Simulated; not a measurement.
# MoS, a composed functional: a self-consistent calculation at fixed positions

Program: an electronic-structure code (development build), plane waves with its own PAW datasets. The cell is a known structure type with other elements put in, at an estimated volume. It was generated, and needn't be a real material.

## Input

Lengths are in Å, energies in eV and positions fractional. Keys for the starting density, mixing and convergence are left out.

```yaml
crystal:
  lattice:
    - [0.0, 2.480203, 2.480203]
    - [2.480203, 0.0, 2.480203]
    - [2.480203, 2.480203, 0.0]
  atoms:
    - { symbol: Mo, position: [0.0, 0.0, 0.0], spin: 2.0 }
    - { symbol: S, position: [0.5, 0.5, 0.5], spin: 0.0 }
kpoints:
  mp_grid: { grid: [6, 6, 6], shift: [0, 0, 0] }
magnetization:
  spin_polarized: true
scf:
  occupations: { method: fermi_dirac }
hamiltonian:
  pseudopotentials: { kind: paw }
  xc: { exchange: pbe, correlation: pbe, exx: { coeff: 0.309 } }
basis:
  ecutwfc: 420
```

## Result

- Free energy: -5860.6568 eV per cell, -2930.3284 eV per atom (its zero depends on the PAW datasets)
- Energy extrapolated to zero smearing: -5860.6510 eV per cell
- Valence electrons: 20
- k-points at the start of the run: 16
- Spin: collinear
- Total spin moment of the cell: about 2.4 μB

Electrons near each atom are the smooth valence density's integral over a sphere (radii in Å: Mo 1.40, S 1.32). The spheres may overlap, only waves up to 11 Å⁻¹ are summed, and the values aren't ionic charges. The spin moments are the program's own, from other spheres that don't overlap.

| Atom | Electrons | Spin moment, μB |
|---|---|---|
| Mo 1 | 12.75 | 1.82 |
| S 2 | 5.81 | 0.09 |

Long-wave Fourier components of the smooth valence density, as its integral over the cell times exp(-iG·r), in electrons:

| h k l | d, Å | Re | Im |
|---|---|---|---|
| 0 0 1 | 2.864 | 4.95 | 0.00 |
| 0 1 0 | 2.864 | 4.95 | 0.00 |
| 1 0 0 | 2.864 | 4.95 | 0.00 |
| 1 1 1 | 2.864 | 4.95 | 0.00 |
| 0 1 1 | 2.480 | 7.88 | 0.00 |
| 1 0 1 | 2.480 | 7.88 | 0.00 |
| 1 1 0 | 2.480 | 7.88 | 0.00 |
| 0 1 -1 | 1.754 | 3.72 | 0.00 |
| 1 0 -1 | 1.754 | 3.72 | 0.00 |
| 1 1 2 | 1.754 | 3.72 | 0.00 |
| 1 -1 0 | 1.754 | 3.72 | 0.00 |
| 1 2 1 | 1.754 | 3.72 | 0.00 |
| 2 1 1 | 1.754 | 3.72 | 0.00 |
| 0 1 2 | 1.496 | 2.23 | 0.00 |

This state isn't known to be the ground state.
